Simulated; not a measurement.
# Zr4N4Se2, r2SCAN: a self-consistent calculation at fixed positions

Program: an electronic-structure code (development build), plane waves with its own PAW datasets. The cell is a known structure type with other elements put in, at an estimated volume. It was generated, and needn't be a real material.

## Input

Lengths are in Å, energies in eV and positions fractional. Keys for the starting density, mixing and convergence are left out.

```yaml
crystal:
  lattice:
    - [3.73363, 0.0, 0.0]
    - [-1.866815, 3.233421, 0.0]
    - [0.0, 0.0, 13.2533]
  atoms:
    - { symbol: Zr, position: [0.3333, 0.6667, 0.8975] }
    - { symbol: Zr, position: [0.6666, 0.3333, 0.3975] }
    - { symbol: Zr, position: [0.3333, 0.6667, 0.6025] }
    - { symbol: Zr, position: [0.6667, 0.3334, 0.1025] }
    - { symbol: "N", position: [0.3333, 0.6667, 0.0809] }
    - { symbol: "N", position: [0.6666, 0.3333, 0.5809] }
    - { symbol: "N", position: [0.3333, 0.6667, 0.4191] }
    - { symbol: "N", position: [0.6667, 0.3334, 0.9191] }
    - { symbol: Se, position: [0.0, 0.0, 0.25] }
    - { symbol: Se, position: [0.0, 0.0, 0.75] }
kpoints:
  mp_grid: { grid: [6, 6, 2], shift: [0.0, 0.0, 0.0] }
magnetization:
  spin_polarized: false
scf:
  occupations: { method: fermi_dirac }
  lower_state_search: "off"
hamiltonian:
  pseudopotentials: { kind: paw }
  xc: r2scan
basis:
  ecutwfc: 500
```

## Result

- Free energy: -29293.3058 eV per cell, -2929.3306 eV per atom (its zero depends on the PAW datasets)
- Energy extrapolated to zero smearing: -29293.3044 eV per cell
- Valence electrons: 100
- k-points at the start of the run: 26
- Spin: not polarised

Electrons near each atom are the smooth valence density's integral over a sphere (radii in Å: Zr 1.40, N 1.02, Se 1.40). The spheres may overlap, only waves up to 11 Å⁻¹ are summed, and the values aren't ionic charges.

| Atom | Electrons |
|---|---|
| Zr 1 | 10.03 |
| Zr 2 | 10.03 |
| Zr 3 | 10.03 |
| Zr 4 | 10.03 |
| N 5 | 4.94 |
| N 6 | 4.94 |
| N 7 | 4.94 |
| N 8 | 4.94 |
| Se 9 | 15.25 |
| Se 10 | 15.25 |

Long-wave Fourier components of the smooth valence density, as its integral over the cell times exp(-iG·r), in electrons:

| h k l | d, Å | Re | Im |
|---|---|---|---|
| 0 0 2 | 6.627 | -8.34 | 0.00 |
| 0 0 4 | 3.313 | -5.32 | 0.00 |
| 0 1 0 | 3.233 | 2.66 | 0.00 |
| 1 0 0 | 3.233 | 2.66 | 0.00 |
| 1 -1 0 | 3.233 | 2.65 | -0.01 |
| 0 1 1 | 3.141 | -6.57 | 0.00 |
| 0 1 -1 | 3.141 | 6.57 | 0.00 |
| 1 0 1 | 3.141 | 6.57 | 0.00 |
| 1 0 -1 | 3.141 | -6.57 | 0.00 |
| 1 -1 1 | 3.141 | -6.57 | 0.00 |
| 1 -1 -1 | 3.141 | 6.57 | 0.00 |
| 0 1 2 | 2.906 | -28.3 | 0.00 |
| 0 1 -2 | 2.906 | -28.3 | 0.00 |
| 1 0 2 | 2.906 | -28.3 | 0.00 |

This state isn't known to be the ground state.
